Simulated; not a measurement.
# Mn2V4O8, RPBE: a self-consistent calculation at fixed positions

Program: an electronic-structure code (development build), plane waves with its own PAW datasets. The cell is a known structure type with other elements put in, at an estimated volume. It was generated, and needn't be a real material.

## Input

Lengths are in Å, energies in eV and positions fractional. Keys for the starting density, mixing and convergence are left out.

```yaml
crystal:
  lattice:
    - [0.0, 4.26322838, 4.26322838]
    - [4.26322838, 0.0, 4.26322838]
    - [4.26322838, 4.26322838, 0.0]
  atoms:
    - { symbol: Mn, position: [0.125, 0.125, 0.125] }
    - { symbol: Mn, position: [0.875, 0.875, 0.875] }
    - { symbol: V, position: [0.5, 0.5, 0.5] }
    - { symbol: V, position: [0.0, 0.5, 0.5] }
    - { symbol: V, position: [0.5, 0.5, 0.0] }
    - { symbol: V, position: [0.5, 0.0, 0.5] }
    - { symbol: O, position: [0.2605, 0.2605, 0.2605] }
    - { symbol: O, position: [0.2815, 0.7395, 0.7395] }
    - { symbol: O, position: [0.2605, 0.2605, 0.7185] }
    - { symbol: O, position: [0.7395, 0.2815, 0.7395] }
    - { symbol: O, position: [0.7185, 0.2605, 0.2605] }
    - { symbol: O, position: [0.7395, 0.7395, 0.7395] }
    - { symbol: O, position: [0.2605, 0.7185, 0.2605] }
    - { symbol: O, position: [0.7395, 0.7395, 0.2815] }
kpoints:
  mp_grid: { grid: [4, 4, 4], shift: [0.0, 0.0, 0.0] }
magnetization:
  spin_polarized: false
scf:
  occupations: { method: fermi_dirac }
  lower_state_search: "off"
hamiltonian:
  pseudopotentials: { kind: paw }
  xc: rpbe
basis:
  ecutwfc: 420
```

## Result

- Free energy: -24030.6879 eV per cell, -1716.4777 eV per atom (its zero depends on the PAW datasets)
- Energy extrapolated to zero smearing: -24030.3156 eV per cell
- Valence electrons: 130
- k-points at the start of the run: 8
- Spin: not polarised

Electrons near each atom are the smooth valence density's integral over a sphere (radii in Å: Mn 1.40, V 1.40, O 0.95). The spheres may overlap, only waves up to 11 Å⁻¹ are summed, and the values aren't ionic charges.

| Atom | Electrons |
|---|---|
| Mn 1 | 14.64 |
| Mn 2 | 14.64 |
| V 3 | 12.68 |
| V 4 | 12.68 |
| V 5 | 12.68 |
| V 6 | 12.68 |
| O 7 | 5.72 |
| O 8 | 5.72 |
| O 9 | 5.72 |
| O 10 | 5.72 |
| O 11 | 5.72 |
| O 12 | 5.72 |
| O 13 | 5.72 |
| O 14 | 5.72 |

Long-wave Fourier components of the smooth valence density, as its integral over the cell times exp(-iG·r), in electrons:

| h k l | d, Å | Re | Im |
|---|---|---|---|
| 0 0 1 | 4.923 | -7.53 | 0.00 |
| 0 1 0 | 4.923 | -7.53 | 0.00 |
| 1 0 0 | 4.923 | -7.53 | 0.00 |
| 1 1 1 | 4.923 | 7.53 | 0.00 |
| 0 1 -1 | 3.015 | 21.4 | 0.00 |
| 1 0 -1 | 3.015 | 21.4 | 0.00 |
| 1 1 2 | 3.015 | -21.4 | 0.00 |
| 1 2 1 | 3.015 | -21.4 | 0.00 |
| 1 -1 0 | 3.015 | 21.4 | 0.00 |
| 2 1 1 | 3.015 | -21.4 | 0.00 |
| 0 1 2 | 2.571 | -27.0 | 0.00 |
| 0 2 1 | 2.571 | -27.0 | 0.00 |
| 1 0 2 | 2.571 | -27.0 | 0.00 |
| 1 1 -1 | 2.571 | 27.0 | 0.00 |

This state isn't known to be the ground state.
